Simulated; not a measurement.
# Ce3Pd3Mg3, PBE: a self-consistent calculation at fixed positions

Program: an electronic-structure code (development build), plane waves with its own PAW datasets. The cell is strained, with displaced atoms. It was generated, and needn't be a real material.

## Input

Lengths are in Å, energies in eV and positions fractional. Keys for the starting density, mixing and convergence are left out.

```yaml
crystal:
  lattice:
    - [3.887416, 6.671045, 0.023702]
    - [-3.825493, 6.635294, -0.000838]
    - [0.013125, 0.00706, 4.170162]
  atoms:
    - { symbol: Ce, position: [0.619939, 0.413368, 0.503154] }
    - { symbol: Ce, position: [0.433551, 0.980045, 0.479719] }
    - { symbol: Ce, position: [0.997123, 0.595074, 0.505385] }
    - { symbol: Pd, position: [0.01836, 0.973546, 0.484846] }
    - { symbol: Mg, position: [0.235948, 0.7608, 0.97459] }
    - { symbol: Mg, position: [0.780351, 0.986337, 0.95262] }
    - { symbol: Mg, position: [0.006127, 0.217449, 0.006298] }
    - { symbol: Pd, position: [0.316262, 0.361173, 0.964166] }
    - { symbol: Pd, position: [0.682955, 0.655706, 0.923454] }
kpoints:
  mp_grid: { grid: [3, 3, 4], shift: [0.5, 0.5, 0.5] }
magnetization:
  spin_polarized: false
scf:
  occupations: { method: fermi_dirac }
  lower_state_search: "off"
hamiltonian:
  pseudopotentials: { kind: paw }
  xc: pbe
basis:
  ecutwfc: 420
```

## Result

- Free energy: -46421.3007 eV per cell, -5157.9223 eV per atom (its zero depends on the PAW datasets)
- Energy extrapolated to zero smearing: -46420.8981 eV per cell
- Valence electrons: 120
- k-points at the start of the run: 18
- Spin: not polarised

Electrons near each atom are the smooth valence density's integral over a sphere (radii in Å: Ce 1.40, Pd 1.40, Mg 1.40). The spheres may overlap, only waves up to 11 Å⁻¹ are summed, and the values aren't ionic charges.

| Atom | Electrons |
|---|---|
| Ce 1 | 9.32 |
| Ce 2 | 9.28 |
| Ce 3 | 9.35 |
| Pd 4 | 17.38 |
| Mg 5 | 9.09 |
| Mg 6 | 9.05 |
| Mg 7 | 9.02 |
| Pd 8 | 17.22 |
| Pd 9 | 17.37 |

Long-wave Fourier components of the smooth valence density, as its integral over the cell times exp(-iG·r), in electrons:

| h k l | d, Å | Re | Im |
|---|---|---|---|
| 1 0 0 | 6.700 | 8.43 | 0.45 |
| 1 1 0 | 6.653 | 5.20 | 0.21 |
| 0 1 0 | 6.646 | 1.37 | 6.37 |
| 0 0 1 | 4.170 | 15.2 | 11.3 |
| 2 1 0 | 3.860 | 30.0 | -1.54 |
| 1 -1 0 | 3.856 | 26.5 | -0.08 |
| 1 2 0 | 3.829 | 24.9 | 1.05 |
| 1 0 1 | 3.552 | -14.0 | -5.91 |
| 1 1 1 | 3.539 | -11.6 | -1.93 |
| 0 1 -1 | 3.538 | -9.97 | 2.61 |
| 1 0 -1 | 3.529 | -5.16 | 1.91 |
| 1 1 -1 | 3.528 | -10.7 | 5.63 |
| 0 1 1 | 3.526 | -18.5 | -7.89 |
| 2 0 0 | 3.350 | -2.10 | -3.28 |

This state isn't known to be the ground state.
